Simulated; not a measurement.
# Y2Os4Si4, a composed functional: a self-consistent calculation at fixed positions

Program: an electronic-structure code (development build), plane waves with its own PAW datasets. The cell is strained, with displaced atoms. It was generated, and needn't be a real material.

## Input

Lengths are in Å, energies in eV and positions fractional. Keys for the starting density, mixing and convergence are left out.

```yaml
crystal:
  lattice:
    - [-2.147989, 6.257558, 4.934145]
    - [4.165027, -0.062256, 0.023819]
    - [2.023477, 2.067238, -4.963447]
  atoms:
    - { symbol: "Y", position: [0.03268, 0.0664, 0.00319] }
    - { symbol: "Y", position: [0.519064, 0.988251, 0.520526] }
    - { symbol: Os, position: [0.377708, 0.172981, 0.880539] }
    - { symbol: Os, position: [0.88709, 0.270528, 0.351813] }
    - { symbol: Os, position: [0.121012, 0.76181, 0.653573] }
    - { symbol: Os, position: [0.62672, 0.681814, 0.155731] }
    - { symbol: Si, position: [0.198014, 0.387657, 0.453696] }
    - { symbol: Si, position: [0.653457, 0.365306, 0.954596] }
    - { symbol: Si, position: [0.326568, 0.575599, 0.140795] }
    - { symbol: Si, position: [0.815837, 0.633815, 0.565296] }
kpoints:
  mp_grid: { grid: [3, 5, 4], shift: [0.0, 0.5, 0.0] }
magnetization:
  spin_polarized: false
scf:
  occupations: { method: fermi_dirac }
  lower_state_search: "off"
hamiltonian:
  pseudopotentials: { kind: paw }
  xc: { exchange: { slater: 0.44, rpw86: 0.56 }, correlation: vwn5 }
basis:
  ecutwfc: 420
```

## Result

- Free energy: -55697.9705 eV per cell, -5569.7970 eV per atom (its zero depends on the PAW datasets)
- Energy extrapolated to zero smearing: -55697.8644 eV per cell
- Valence electrons: 102
- k-points at the start of the run: 31
- Spin: not polarised

Electrons near each atom are the smooth valence density's integral over a sphere (radii in Å: Y 1.40, Os 1.40, Si 1.40). The spheres may overlap, only waves up to 11 Å⁻¹ are summed, and the values aren't ionic charges.

| Atom | Electrons |
|---|---|
| Y 1 | 8.92 |
| Y 2 | 8.91 |
| Os 3 | 15.24 |
| Os 4 | 15.02 |
| Os 5 | 15.04 |
| Os 6 | 15.30 |
| Si 7 | 4.14 |
| Si 8 | 4.60 |
| Si 9 | 3.98 |
| Si 10 | 3.99 |

Long-wave Fourier components of the smooth valence density, as its integral over the cell times exp(-iG·r), in electrons:

| h k l | d, Å | Re | Im |
|---|---|---|---|
| 1 0 0 | 7.658 | -0.22 | -1.39 |
| 0 0 1 | 5.199 | 0.95 | -1.83 |
| 1 0 -1 | 4.968 | -34.9 | -3.68 |
| 0 1 0 | 3.855 | 7.05 | -2.33 |
| 1 0 1 | 3.847 | 11.5 | -2.45 |
| 2 0 0 | 3.829 | 10.7 | -4.42 |
| 1 -1 -1 | 3.825 | 1.75 | 0.97 |
| 1 -1 0 | 3.712 | -0.71 | -5.30 |
| 0 1 1 | 3.614 | -1.48 | 5.26 |
| 2 0 -1 | 3.577 | -2.22 | -1.08 |
| 2 -1 -1 | 3.257 | -1.04 | 7.01 |
| 1 1 0 | 3.226 | -1.28 | -9.92 |
| 2 -1 0 | 2.988 | -19.8 | 5.92 |
| 1 1 1 | 2.900 | -21.0 | -7.61 |

This state isn't known to be the ground state.
